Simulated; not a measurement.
# I2CuSe, PBE: a self-consistent calculation at fixed positions

Program: an electronic-structure code (development build), plane waves with its own PAW datasets. The cell is a known structure type with other elements put in, then strained and with its atoms displaced. It was generated, and needn't be a real material.

## Input

Lengths are in Å, energies in eV and positions fractional. Keys for the starting density, mixing and convergence are left out.

```yaml
crystal:
  lattice:
    - [0.022493, 4.252326, 4.127277]
    - [4.190858, -0.04701, 4.19678]
    - [4.043008, 4.173978, 0.10084]
  atoms:
    - { symbol: I, position: [0.217662, 0.238625, 0.267055] }
    - { symbol: I, position: [0.740069, 0.729628, 0.779721] }
    - { symbol: Cu, position: [0.500864, 0.488298, 0.479042] }
    - { symbol: Se, position: [0.944046, 0.02248, 0.055472] }
kpoints:
  mp_grid: { grid: [4, 4, 4], shift: [0.5, 0.0, 0.0] }
magnetization:
  spin_polarized: false
scf:
  occupations: { method: fermi_dirac }
  lower_state_search: "off"
hamiltonian:
  pseudopotentials: { kind: paw }
  xc: pbe
basis:
  ecutwfc: 420
```

## Result

- Free energy: -27116.5724 eV per cell, -6779.1431 eV per atom (its zero depends on the PAW datasets)
- Energy extrapolated to zero smearing: -27116.4629 eV per cell
- Valence electrons: 69
- k-points at the start of the run: 32
- Spin: not polarised

Electrons near each atom are the smooth valence density's integral over a sphere (radii in Å: I 1.40, Cu 1.40, Se 1.40). The spheres may overlap, only waves up to 11 Å⁻¹ are summed, and the values aren't ionic charges.

| Atom | Electrons |
|---|---|
| I 1 | 14.91 |
| I 2 | 14.91 |
| Cu 3 | 17.76 |
| Se 4 | 14.50 |

Long-wave Fourier components of the smooth valence density, as its integral over the cell times exp(-iG·r), in electrons:

| h k l | d, Å | Re | Im |
|---|---|---|---|
| 0 1 0 | 4.894 | -4.18 | -3.21 |
| 1 1 1 | 4.822 | -5.32 | -5.37 |
| 1 0 0 | 4.782 | -2.28 | 4.97 |
| 0 0 1 | 4.665 | -2.94 | -6.91 |
| 1 0 1 | 4.235 | 3.70 | 2.47 |
| 1 1 0 | 4.109 | 4.19 | -2.04 |
| 0 1 1 | 4.102 | 1.99 | -1.49 |
| 1 -1 0 | 2.992 | 43.8 | 4.58 |
| 1 2 1 | 2.965 | 43.7 | 4.62 |
| 2 1 1 | 2.962 | 43.8 | 9.32 |
| 0 1 -1 | 2.937 | 43.8 | 6.15 |
| 1 1 2 | 2.903 | 42.2 | -1.44 |
| 1 0 -1 | 2.844 | 40.4 | 9.99 |
| 1 -1 1 | 2.565 | -1.55 | 0.45 |

This state isn't known to be the ground state.
